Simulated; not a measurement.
# Ti2N2Br2, PBE: a self-consistent calculation at fixed positions

Program: an electronic-structure code (development build), plane waves with its own PAW datasets. The cell is strained, with displaced atoms. It was generated, and needn't be a real material.

## Input

Lengths are in Å, energies in eV and positions fractional. Keys for the starting density, mixing and convergence are left out.

```yaml
crystal:
  lattice:
    - [3.822925, 0.118624, 0.00273]
    - [0.101164, 3.704035, 0.015513]
    - [0.005792, 0.038594, 8.414339]
  atoms:
    - { symbol: Ti, position: [0.978425, 0.489409, 0.079901] }
    - { symbol: Ti, position: [0.496877, 0.988022, 0.917291] }
    - { symbol: "N", position: [0.012797, 0.993172, 0.949208] }
    - { symbol: "N", position: [0.517082, 0.514562, 0.049578] }
    - { symbol: Br, position: [0.010228, 0.996561, 0.323677] }
    - { symbol: Br, position: [0.504359, 0.518546, 0.656495] }
kpoints:
  mp_grid: { grid: [5, 5, 2], shift: [0.0, 0.5, 0.0] }
magnetization:
  spin_polarized: true
  magnetic_field: 101.1
scf:
  occupations: { method: fermi_dirac }
hamiltonian:
  pseudopotentials: { kind: paw }
  xc: pbe
basis:
  ecutwfc: 420
```

## Result

- Free energy: -11340.8768 eV per cell, -1890.1461 eV per atom (its zero depends on the PAW datasets)
- Energy extrapolated to zero smearing: -11340.8745 eV per cell
- Valence electrons: 48
- k-points at the start of the run: 26
- Spin: collinear, with every site's spin moment under 0.01 μB

Electrons near each atom are the smooth valence density's integral over a sphere (radii in Å: Ti 1.40, N 1.02, Br 1.40). The spheres may overlap, only waves up to 11 Å⁻¹ are summed, and the values aren't ionic charges.

| Atom | Electrons |
|---|---|
| Ti 1 | 11.52 |
| Ti 2 | 11.38 |
| N 3 | 4.97 |
| N 4 | 5.01 |
| Br 5 | 6.02 |
| Br 6 | 5.98 |

Long-wave Fourier components of the smooth valence density, as the integral over the cell of the density times exp(-iG·r), in electrons:

| h k l | d, Å | Re | Im |
|---|---|---|---|
| 0 0 1 | 8.414 | 21.9 | -0.18 |
| 0 0 2 | 4.207 | 11.6 | -0.38 |
| 1 0 0 | 3.818 | -0.04 | 0.96 |
| 0 1 0 | 3.699 | 0.03 | 1.16 |
| 1 0 1 | 3.478 | 0.95 | -10.5 |
| 1 0 -1 | 3.476 | -0.14 | 12.5 |
| 0 1 1 | 3.397 | -0.49 | 4.19 |
| 0 1 -1 | 3.375 | 1.05 | -3.62 |
| 1 0 2 | 2.829 | 1.08 | -2.94 |
| 1 0 -2 | 2.826 | -1.85 | 4.16 |
| 0 0 3 | 2.805 | 9.44 | 0.99 |
| 0 1 2 | 2.790 | -1.27 | 19.8 |
| 0 1 -2 | 2.766 | -0.24 | -19.2 |
| 1 1 0 | 2.738 | -2.12 | -3.23 |

This state isn't known to be the ground state.
